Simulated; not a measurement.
# Rb2Zn8As3P3, a composed functional: a self-consistent calculation at fixed positions

Program: an electronic-structure code (development build), plane waves with its own PAW datasets. The cell is a stack of two films. It was generated, and needn't be a real material.

## Input

Lengths are in Å, energies in eV and positions fractional. Keys for the starting density, mixing and convergence are left out.

```yaml
crystal:
  lattice:
    - [10.110321, -0.050174, -0.086155]
    - [-0.02022, 4.096984, -0.037016]
    - [-0.07758, -0.082711, 9.186754]
  atoms:
    - { symbol: Rb, position: [0.229703, 0.278972, 0.122284] }
    - { symbol: Zn, position: [0.892468, 0.244811, 0.355847] }
    - { symbol: Zn, position: [0.889764, 0.757518, 0.118518] }
    - { symbol: Zn, position: [0.588395, 0.281168, 0.352265] }
    - { symbol: Zn, position: [0.576415, 0.748279, 0.121742] }
    - { symbol: As, position: [0.022859, 0.791277, 0.34774] }
    - { symbol: As, position: [0.45133, 0.758296, 0.351561] }
    - { symbol: As, position: [0.730748, 0.266416, 0.11992] }
    - { symbol: Rb, position: [0.534822, 0.504963, 0.843073] }
    - { symbol: Zn, position: [0.204691, 0.515166, 0.632958] }
    - { symbol: Zn, position: [0.191768, 0.03543, 0.842207] }
    - { symbol: Zn, position: [0.882505, 0.54202, 0.618035] }
    - { symbol: Zn, position: [0.88583, 0.015544, 0.849043] }
    - { symbol: P, position: [0.324746, 0.009478, 0.625194] }
    - { symbol: P, position: [0.764346, 0.040118, 0.630526] }
    - { symbol: P, position: [0.040679, 0.533053, 0.841052] }
kpoints:
  mp_grid: { grid: [2, 5, 2], shift: [0.5, 0.5, 0.5] }
magnetization:
  spin_polarized: false
scf:
  occupations: { method: cold, width: 0.0307 }
  lower_state_search: "off"
hamiltonian:
  pseudopotentials: { kind: paw }
  xc: { exchange: { rpw86: 0.14, rpbe: 0.86 }, correlation: pbe }
basis:
  ecutwfc: 420
```

## Result

- Free energy: -50056.8717 eV per cell, -3128.5545 eV per atom (its zero depends on the PAW datasets)
- Energy extrapolated to zero smearing: -50056.8712 eV per cell
- Valence electrons: 174
- k-points at the start of the run: 10
- Spin: not polarised

Electrons near each atom are the smooth valence density's integral over a sphere (radii in Å: Rb 1.40, Zn 1.40, As 1.40, P 1.39). The spheres may overlap, only waves up to 11 Å⁻¹ are summed, and the values aren't ionic charges.

| Atom | Electrons |
|---|---|
| Rb 1 | 7.48 |
| Zn 2 | 11.31 |
| Zn 3 | 11.19 |
| Zn 4 | 11.20 |
| Zn 5 | 11.28 |
| As 6 | 14.11 |
| As 7 | 14.02 |
| As 8 | 14.17 |
| Rb 9 | 7.48 |
| Zn 10 | 11.24 |
| Zn 11 | 11.26 |
| Zn 12 | 11.29 |
| Zn 13 | 11.22 |
| P 14 | 4.40 |
| P 15 | 4.47 |
| P 16 | 4.53 |

Long-wave Fourier components of the smooth valence density, as its integral over the cell times exp(-iG·r), in electrons:

| h k l | d, Å | Re | Im |
|---|---|---|---|
| 1 0 0 | 10.109 | 17.0 | 20.3 |
| 0 0 1 | 9.185 | -0.51 | -20.3 |
| 1 0 -1 | 6.856 | -25.1 | -6.00 |
| 1 0 1 | 6.741 | 19.4 | 25.4 |
| 2 0 0 | 5.054 | 8.14 | 8.58 |
| 0 0 2 | 4.592 | -22.4 | 5.16 |
| 2 0 -1 | 4.460 | -11.8 | 12.7 |
| 2 0 1 | 4.396 | -17.2 | -34.4 |
| 1 0 -2 | 4.208 | -12.9 | 2.35 |
| 1 0 2 | 4.154 | 8.31 | 3.34 |
| 0 1 0 | 4.096 | -2.31 | 6.49 |
| 1 -1 0 | 3.810 | -2.89 | -2.39 |
| 1 1 0 | 3.783 | 17.4 | 0.08 |
| 0 1 -1 | 3.767 | 7.54 | -2.57 |

This state isn't known to be the ground state.
